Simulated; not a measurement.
# CeSr7O8, r2SCAN: a self-consistent calculation at fixed positions

Program: an electronic-structure code (development build), plane waves with its own PAW datasets. The cell is a crystal's, with a point defect. It was generated, and needn't be a real material.

## Input

Lengths are in Å, energies in eV and positions fractional. Keys for the starting density, mixing and convergence are left out.

```yaml
crystal:
  lattice:
    - [0.0, 5.1629466, 5.1629466]
    - [5.1629466, 0.0, 5.1629466]
    - [5.1629466, 5.1629466, 0.0]
  atoms:
    - { symbol: Ce, position: [0.0, 0.0, 0.0], spin: 1.0 }
    - { symbol: Sr, position: [0.0, 0.0, 0.5] }
    - { symbol: Sr, position: [0.0, 0.5, 0.0] }
    - { symbol: Sr, position: [0.0, 0.5, 0.5] }
    - { symbol: Sr, position: [0.5, 0.0, 0.0] }
    - { symbol: Sr, position: [0.5, 0.0, 0.5] }
    - { symbol: Sr, position: [0.5, 0.5, 0.0] }
    - { symbol: Sr, position: [0.5, 0.5, 0.5] }
    - { symbol: O, position: [0.25, 0.25, 0.25] }
    - { symbol: O, position: [0.25, 0.25, 0.75] }
    - { symbol: O, position: [0.25, 0.75, 0.25] }
    - { symbol: O, position: [0.25, 0.75, 0.75] }
    - { symbol: O, position: [0.75, 0.25, 0.25] }
    - { symbol: O, position: [0.75, 0.25, 0.75] }
    - { symbol: O, position: [0.75, 0.75, 0.25] }
    - { symbol: O, position: [0.75, 0.75, 0.75] }
kpoints:
  mp_grid: { grid: [3, 3, 3], shift: [0.0, 0.0, 0.0] }
magnetization:
  spin_polarized: true
scf:
  occupations: { method: fermi_dirac }
hamiltonian:
  pseudopotentials: { kind: paw }
  xc: r2scan
basis:
  ecutwfc: 500
total_charge: 1
```

## Result

- Free energy: -36062.2666 eV per cell, -2253.8917 eV per atom (its zero depends on the PAW datasets)
- Energy extrapolated to zero smearing: -36062.2646 eV per cell
- Valence electrons: 129
- k-points at the start of the run: 4
- Spin: collinear
- Total spin moment of the cell: about 1.0 μB

Electrons near each atom are the smooth valence density's integral over a sphere (radii in Å: Ce 1.40, Sr 1.40, O 0.95). The spheres may overlap, only waves up to 11 Å⁻¹ are summed, and the values aren't ionic charges. The spin moments are the program's own, from other spheres that don't overlap.

| Atom | Electrons | Spin moment, μB |
|---|---|---|
| Ce 1 | 9.23 | 0.96 |
| Sr 2 | 8.11 | 0.00 |
| Sr 3 | 8.11 | 0.00 |
| Sr 4 | 8.11 | 0.00 |
| Sr 5 | 8.11 | 0.00 |
| Sr 6 | 8.11 | 0.00 |
| Sr 7 | 8.11 | 0.00 |
| Sr 8 | 8.09 | 0.00 |
| O 9 | 5.65 | 0.00 |
| O 10 | 5.65 | -0.01 |
| O 11 | 5.65 | -0.01 |
| O 12 | 5.65 | -0.01 |
| O 13 | 5.65 | -0.01 |
| O 14 | 5.65 | -0.01 |
| O 15 | 5.65 | -0.01 |
| O 16 | 5.65 | 0.00 |

Long-wave Fourier components of the smooth valence density, as its integral over the cell times exp(-iG·r), in electrons:

| h k l | d, Å | Re | Im |
|---|---|---|---|
| 0 0 1 | 5.962 | 1.17 | 0.00 |
| 0 1 0 | 5.962 | 1.17 | 0.00 |
| 1 0 0 | 5.962 | 1.17 | 0.00 |
| 1 1 1 | 5.962 | 1.17 | 0.00 |
| 0 1 1 | 5.163 | 0.82 | 0.00 |
| 1 0 1 | 5.163 | 0.82 | 0.00 |
| 1 1 0 | 5.163 | 0.82 | 0.00 |
| 0 1 -1 | 3.651 | 0.38 | 0.00 |
| 1 0 -1 | 3.651 | 0.38 | 0.00 |
| 1 1 2 | 3.651 | 0.38 | 0.00 |
| 1 2 1 | 3.651 | 0.38 | 0.00 |
| 1 -1 0 | 3.651 | 0.38 | 0.00 |
| 2 1 1 | 3.651 | 0.38 | 0.00 |
| 0 0 2 | 2.981 | 0.29 | 0.00 |

This state isn't known to be the ground state. An open f shell has many self-consistent states, and a run often ends in a higher one.
